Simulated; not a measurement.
# Re2F2Zn2Ge2, PBEsol: a self-consistent calculation at fixed positions

Program: an electronic-structure code (development build), plane waves with its own PAW datasets. The cell is a known structure type with other elements put in, then strained and with its atoms displaced. It was generated, and needn't be a real material.

## Input

Lengths are in Å, energies in eV and positions fractional. Keys for the starting density, mixing and convergence are left out.

```yaml
crystal:
  lattice:
    - [3.902399, 0.191504, -0.034177]
    - [0.191504, 3.798087, 0.078477]
    - [-0.075302, 0.172906, 7.978591]
  atoms:
    - { symbol: Re, position: [0.750294, 0.727613, 0.355323], spin: 2.0 }
    - { symbol: Re, position: [0.256029, 0.260809, 0.647123], spin: -2.0 }
    - { symbol: F, position: [0.237338, 0.73264, 0.498209] }
    - { symbol: F, position: [0.742827, 0.280074, 0.513039] }
    - { symbol: Zn, position: [0.258088, 0.772634, 0.006095] }
    - { symbol: Zn, position: [0.731906, 0.261345, 0.014891] }
    - { symbol: Ge, position: [0.235161, 0.259806, 0.169735] }
    - { symbol: Ge, position: [0.726287, 0.723629, 0.835663] }
kpoints:
  mp_grid: { grid: [5, 5, 3], shift: [0.0, 0.5, 0.5] }
magnetization:
  spin_polarized: true
  magnetic_field: -9.32
scf:
  occupations: { method: fermi_dirac, width: 0.0273 }
hamiltonian:
  pseudopotentials: { kind: paw }
  xc: pbesol
basis:
  ecutwfc: 420
```

## Result

- Free energy: -38131.4940 eV per cell, -4766.4367 eV per atom (its zero depends on the PAW datasets)
- Energy extrapolated to zero smearing: -38131.4863 eV per cell
- Valence electrons: 96
- k-points at the start of the run: 38
- Spin: collinear
- Total spin moment of the cell: about -0.4 μB

Electrons near each atom are the smooth valence density's integral over a sphere (radii in Å: Re 1.40, F 0.96, Zn 1.40, Ge 1.40). The spheres may overlap, only waves up to 11 Å⁻¹ are summed, and the values aren't ionic charges. The spin moments are the program's own, from other spheres that don't overlap.

| Atom | Electrons | Spin moment, μB |
|---|---|---|
| Re 1 | 13.25 | 1.31 |
| Re 2 | 13.24 | -1.56 |
| F 3 | 6.72 | -0.01 |
| F 4 | 6.73 | 0.00 |
| Zn 5 | 11.81 | 0.00 |
| Zn 6 | 11.85 | -0.01 |
| Ge 7 | 13.29 | -0.03 |
| Ge 8 | 13.22 | 0.03 |

Long-wave Fourier components of the smooth valence density, as its integral over the cell times exp(-iG·r), in electrons:

| h k l | d, Å | Re | Im |
|---|---|---|---|
| 0 0 1 | 7.972 | 5.64 | -1.11 |
| 0 0 2 | 3.986 | 14.1 | -2.88 |
| 1 0 0 | 3.887 | -2.36 | -0.10 |
| 0 1 0 | 3.781 | -5.65 | -0.19 |
| 1 0 -1 | 3.524 | 1.24 | 2.52 |
| 0 1 1 | 3.476 | -0.87 | -0.41 |
| 1 0 1 | 3.465 | -4.91 | -2.34 |
| 0 1 -1 | 3.360 | 5.48 | 0.49 |
| 1 1 0 | 2.857 | -7.37 | -4.48 |
| 1 0 -2 | 2.813 | 27.9 | 1.98 |
| 0 1 2 | 2.805 | -31.6 | -0.24 |
| 1 0 2 | 2.754 | -29.1 | -0.81 |
| 1 1 1 | 2.704 | 6.44 | -3.10 |
| 0 1 -2 | 2.685 | 31.5 | 2.18 |

This state isn't known to be the ground state.
